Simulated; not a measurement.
# Sb2BeNa5, HSE06: a self-consistent calculation at fixed positions

Program: an electronic-structure code (development build), plane waves with its own PAW datasets. The cell is a crystal's, with a point defect. It was generated, and needn't be a real material.

## Input

Lengths are in Å, energies in eV and positions fractional. Keys for the starting density, mixing and convergence are left out.

```yaml
crystal:
  lattice:
    - [5.383996, -0.011656, -0.005185]
    - [-2.702092, 4.677889, 0.015131]
    - [-0.009195, 0.025674, 9.504307]
  atoms:
    - { symbol: Sb, position: [0.329351, 0.67508, 0.258725] }
    - { symbol: Sb, position: [0.665214, 0.366648, 0.737707] }
    - { symbol: Be, position: [0.054471, 0.029352, 0.253833] }
    - { symbol: Na, position: [0.989197, 0.025877, 0.757265] }
    - { symbol: Na, position: [0.351122, 0.66676, 0.583452] }
    - { symbol: Na, position: [0.714275, 0.34856, 0.083227] }
    - { symbol: Na, position: [0.359274, 0.693185, 0.92914] }
    - { symbol: Na, position: [0.645161, 0.305198, 0.42265] }
kpoints:
  mp_grid: { grid: [3, 3, 1], shift: [0, 0, 0] }
magnetization:
  spin_polarized: false
scf:
  occupations: { method: methfessel_paxton, width: 0.1615 }
hamiltonian:
  pseudopotentials: { kind: paw }
  xc: hse06
basis:
  ecutwfc: 420
```

## Result

The hybrid ran on the mesh above. Its free energy and density were then corrected to a 4×4×2 mesh, by adding the change that a PBE run showed between the two meshes.

- Free energy: -20503.8668 eV per cell, -2562.9834 eV per atom (its zero depends on the PAW datasets)
- Valence electrons: 77
- k-points at the start of the run: 5
- Spin: not polarised

Electrons near each atom are the smooth valence density's integral over a sphere (radii in Å: Sb 1.40, Be 1.31, Na 1.40). The spheres may overlap, only waves up to 11 Å⁻¹ are summed, and the values aren't ionic charges.

| Atom | Electrons |
|---|---|
| Sb 1 | 13.03 |
| Sb 2 | 13.12 |
| Be 3 | 1.14 |
| Na 4 | 8.28 |
| Na 5 | 8.25 |
| Na 6 | 8.21 |
| Na 7 | 8.22 |
| Na 8 | 8.25 |

Long-wave Fourier components of the smooth valence density, as its integral over the cell times exp(-iG·r), in electrons:

| h k l | d, Å | Re | Im |
|---|---|---|---|
| 0 0 1 | 9.504 | -1.38 | 6.58 |
| 0 0 2 | 4.752 | -15.8 | -0.80 |
| 1 -1 0 | 4.674 | -17.9 | 1.29 |
| 0 1 0 | 4.672 | -18.3 | 0.67 |
| 1 0 0 | 4.656 | -18.9 | 1.44 |
| 0 1 1 | 4.202 | 7.48 | 6.00 |
| 1 -1 -1 | 4.201 | -6.89 | -9.44 |
| 1 -1 1 | 4.187 | 5.58 | 11.5 |
| 0 1 -1 | 4.184 | -6.38 | -2.62 |
| 1 0 1 | 4.183 | -5.33 | 5.76 |
| 1 0 -1 | 4.180 | 11.7 | -3.98 |
| 0 1 2 | 3.341 | -4.53 | 4.18 |
| 1 -1 -2 | 3.339 | -5.79 | -0.33 |
| 1 0 2 | 3.328 | -3.20 | -0.89 |

This state isn't known to be the ground state.
